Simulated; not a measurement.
# Ag3Pd3Gd3, PBE: a self-consistent calculation at fixed positions

Program: an electronic-structure code (development build), plane waves with its own PAW datasets. The cell is a known structure type with other elements put in, at an estimated volume. It was generated, and needn't be a real material.

## Input

Lengths are in Å, energies in eV and positions fractional. Keys for the starting density, mixing and convergence are left out.

```yaml
crystal:
  lattice:
    - [3.65758879, 6.33512713, 0.0]
    - [-3.65758879, 6.33512713, 0.0]
    - [0.0, 0.0, 3.58600082]
  atoms:
    - { symbol: Ag, position: [0.245, 0.755, 0.0] }
    - { symbol: Ag, position: [0.755, 0.0, 0.0] }
    - { symbol: Ag, position: [0.0, 0.245, 0.0] }
    - { symbol: Pd, position: [0.0, 0.0, 0.5], spin: 1.0 }
    - { symbol: Pd, position: [0.3333, 0.3334, 0.0], spin: -1.0 }
    - { symbol: Pd, position: [0.6667, 0.6666, 0.0], spin: 1.0 }
    - { symbol: Gd, position: [0.585, 0.415, 0.5], spin: -7.0 }
    - { symbol: Gd, position: [0.415, 0.0, 0.5], spin: 7.0 }
    - { symbol: Gd, position: [0.0, 0.585, 0.5], spin: -7.0 }
kpoints:
  mp_grid: { grid: [3, 3, 5], shift: [0.0, 0.0, 0.5] }
magnetization:
  spin_polarized: true
scf:
  occupations: { method: methfessel_paxton, width: 0.1403 }
hamiltonian:
  pseudopotentials: { kind: paw }
  xc: pbe
basis:
  ecutwfc: 420
```

## Result

- Free energy: -71690.6199 eV per cell, -7965.6244 eV per atom (its zero depends on the PAW datasets)
- Energy extrapolated to zero smearing: -71690.6221 eV per cell
- Valence electrons: 165
- k-points at the start of the run: 15
- Spin: collinear
- Total spin moment of the cell: about -7.1 μB

Electrons near each atom are the smooth valence density's integral over a sphere (radii in Å: Ag 1.40, Pd 1.40, Gd 1.40). The spheres may overlap, only waves up to 11 Å⁻¹ are summed, and the values aren't ionic charges. The spin moments are the program's own, from other spheres that don't overlap.

| Atom | Electrons | Spin moment, μB |
|---|---|---|
| Ag 1 | 18.34 | 0.00 |
| Ag 2 | 18.34 | 0.00 |
| Ag 3 | 18.34 | 0.00 |
| Pd 4 | 17.71 | 0.00 |
| Pd 5 | 17.55 | 0.00 |
| Pd 6 | 17.55 | 0.00 |
| Gd 7 | 15.86 | -6.94 |
| Gd 8 | 15.86 | 6.95 |
| Gd 9 | 15.86 | -6.94 |

Long-wave Fourier components of the smooth valence density, as its integral over the cell times exp(-iG·r), in electrons:

| h k l | d, Å | Re | Im |
|---|---|---|---|
| 0 1 0 | 6.335 | 7.06 | 0.00 |
| 1 0 0 | 6.335 | 7.07 | 0.00 |
| 1 1 0 | 6.335 | 7.07 | 0.00 |
| 1 -1 0 | 3.658 | 11.7 | 4.81 |
| 1 2 0 | 3.658 | 11.7 | 4.81 |
| 2 1 0 | 3.658 | 11.7 | -4.81 |
| 0 0 1 | 3.586 | 19.8 | 0.00 |
| 0 2 0 | 3.168 | 8.37 | 0.00 |
| 2 0 0 | 3.168 | 8.34 | 0.00 |
| 2 2 0 | 3.168 | 8.34 | 0.00 |
| 0 1 1 | 3.121 | -2.56 | 0.00 |
| 0 1 -1 | 3.121 | -2.56 | 0.00 |
| 1 0 1 | 3.121 | -2.55 | 0.00 |
| 1 0 -1 | 3.121 | -2.55 | 0.00 |

This state isn't known to be the ground state.
